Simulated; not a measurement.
# SrBi2S6, PBE: a self-consistent calculation at fixed positions

Program: an electronic-structure code (development build), plane waves with its own PAW datasets. The cell is a known structure type with other elements put in, at an estimated volume. It was generated, and needn't be a real material.

## Input

Lengths are in Å, energies in eV and positions fractional. Keys for the starting density, mixing and convergence are left out.

```yaml
crystal:
  lattice:
    - [3.272431, 5.668016, 0.0]
    - [-3.272431, 5.668016, 0.0]
    - [0.0, 0.0, 6.307902]
  atoms:
    - { symbol: Sr, position: [0.0, 0.0, 0.0] }
    - { symbol: Bi, position: [0.33333, 0.33334, 0.5] }
    - { symbol: Bi, position: [0.66667, 0.66666, 0.5] }
    - { symbol: S, position: [0.6278, 0.3722, 0.2764] }
    - { symbol: S, position: [0.0, 0.6278, 0.2764] }
    - { symbol: S, position: [0.3722, 0.0, 0.2764] }
    - { symbol: S, position: [0.0, 0.3722, 0.7236] }
    - { symbol: S, position: [0.3722, 0.6278, 0.7236] }
    - { symbol: S, position: [0.6278, 0.0, 0.7236] }
kpoints:
  mp_grid: { grid: [3, 3, 3], shift: [0.0, 0.0, 0.0] }
magnetization:
  spin_polarized: false
scf:
  occupations: { method: gaussian, width: 0.0466 }
  lower_state_search: "off"
hamiltonian:
  pseudopotentials: { kind: paw }
  xc: pbe
basis:
  ecutwfc: 420
```

## Result

- Free energy: -33750.9993 eV per cell, -3750.1110 eV per atom (its zero depends on the PAW datasets)
- Energy extrapolated to zero smearing: -33750.9993 eV per cell
- Valence electrons: 76
- k-points at the start of the run: 7
- Spin: not polarised

Electrons near each atom are the smooth valence density's integral over a sphere (radii in Å: Sr 1.40, Bi 1.40, S 1.32). The spheres may overlap, only waves up to 11 Å⁻¹ are summed, and the values aren't ionic charges.

| Atom | Electrons |
|---|---|
| Sr 1 | 8.00 |
| Bi 2 | 13.00 |
| Bi 3 | 13.00 |
| S 4 | 5.38 |
| S 5 | 5.38 |
| S 6 | 5.38 |
| S 7 | 5.38 |
| S 8 | 5.38 |
| S 9 | 5.38 |

Long-wave Fourier components of the smooth valence density, as its integral over the cell times exp(-iG·r), in electrons:

| h k l | d, Å | Re | Im |
|---|---|---|---|
| 0 0 1 | 6.308 | -22.1 | 0.00 |
| 0 1 0 | 5.668 | -8.17 | 0.00 |
| 1 1 0 | 5.668 | -8.17 | 0.00 |
| 1 0 0 | 5.668 | -8.17 | 0.00 |
| 0 1 1 | 4.216 | 17.0 | 0.00 |
| 0 1 -1 | 4.216 | 17.0 | 0.00 |
| 1 0 1 | 4.216 | 17.0 | 0.00 |
| 1 0 -1 | 4.216 | 17.0 | 0.00 |
| 1 1 1 | 4.216 | 17.0 | 0.00 |
| 1 1 -1 | 4.216 | 17.0 | 0.00 |
| 1 2 0 | 3.272 | 13.4 | 0.00 |
| 1 -1 0 | 3.272 | 13.4 | 0.00 |
| 2 1 0 | 3.272 | 13.4 | 0.00 |
| 0 0 2 | 3.154 | 5.27 | 0.00 |

This state isn't known to be the ground state.
